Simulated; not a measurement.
# TiS2Li, PBE0: a self-consistent calculation at fixed positions

Program: an electronic-structure code (development build), plane waves with its own PAW datasets. The cell matches entry 1508368 of the Crystallography Open Database, at 1.014 times its volume per atom.

## Input

Lengths are in Å, energies in eV and positions fractional. Keys for the starting density, mixing and convergence are left out.

```yaml
crystal:
  lattice:
    - [3.42371, 0.0, 0.0]
    - [-1.711855, 2.965022, 0.0]
    - [0.0, 0.0, 5.725339]
  atoms:
    - { symbol: Ti, position: [0.0, 0.0, 0.0] }
    - { symbol: S, position: [0.3333, 0.6667, 0.25] }
    - { symbol: S, position: [0.6667, 0.3333, 0.75] }
    - { symbol: Li, position: [0.0, 0.0, 0.5] }
kpoints:
  mp_grid: { grid: [4, 4, 2], shift: [0, 0, 0] }
magnetization:
  spin_polarized: false
scf:
  occupations: { method: cold, width: 0.1428 }
hamiltonian:
  pseudopotentials: { kind: paw }
  xc: pbe0
basis:
  ecutwfc: 420
```

## Result

The hybrid ran on the mesh above. Its free energy and density were then corrected to a 6×6×3 mesh, by adding the change that a PBE run showed between the two meshes.

- Free energy: -4515.4325 eV per cell, -1128.8581 eV per atom (its zero depends on the PAW datasets)
- Valence electrons: 27
- k-points at the start of the run: 14
- Spin: not polarised

Electrons near each atom are the smooth valence density's integral over a sphere (radii in Å: Ti 1.40, S 1.32, Li 1.40). The spheres may overlap, only waves up to 11 Å⁻¹ are summed, and the values aren't ionic charges.

| Atom | Electrons |
|---|---|
| Ti 1 | 11.07 |
| S 2 | 5.55 |
| S 3 | 5.55 |
| Li 4 | 3.20 |

Long-wave Fourier components of the smooth valence density, as its integral over the cell times exp(-iG·r), in electrons:

| h k l | d, Å | Re | Im |
|---|---|---|---|
| 0 0 1 | 5.725 | 7.62 | 0.00 |
| 1 0 0 | 2.965 | 6.42 | 0.00 |
| 0 1 0 | 2.965 | 6.42 | 0.00 |
| 1 -1 0 | 2.965 | 6.41 | 0.00 |
| 0 0 2 | 2.863 | 3.78 | 0.00 |
| 1 0 1 | 2.633 | 1.15 | 0.00 |
| 1 0 -1 | 2.633 | 8.23 | 0.00 |
| 0 1 1 | 2.633 | 8.23 | 0.00 |
| 0 1 -1 | 2.633 | 1.15 | 0.00 |
| 1 -1 1 | 2.633 | 8.25 | 0.00 |
| 1 -1 -1 | 2.633 | 1.14 | 0.00 |
| 0 1 2 | 2.059 | 7.36 | 0.00 |
| 0 1 -2 | 2.059 | 7.30 | 0.00 |
| 1 0 2 | 2.059 | 7.30 | 0.00 |

This state isn't known to be the ground state.
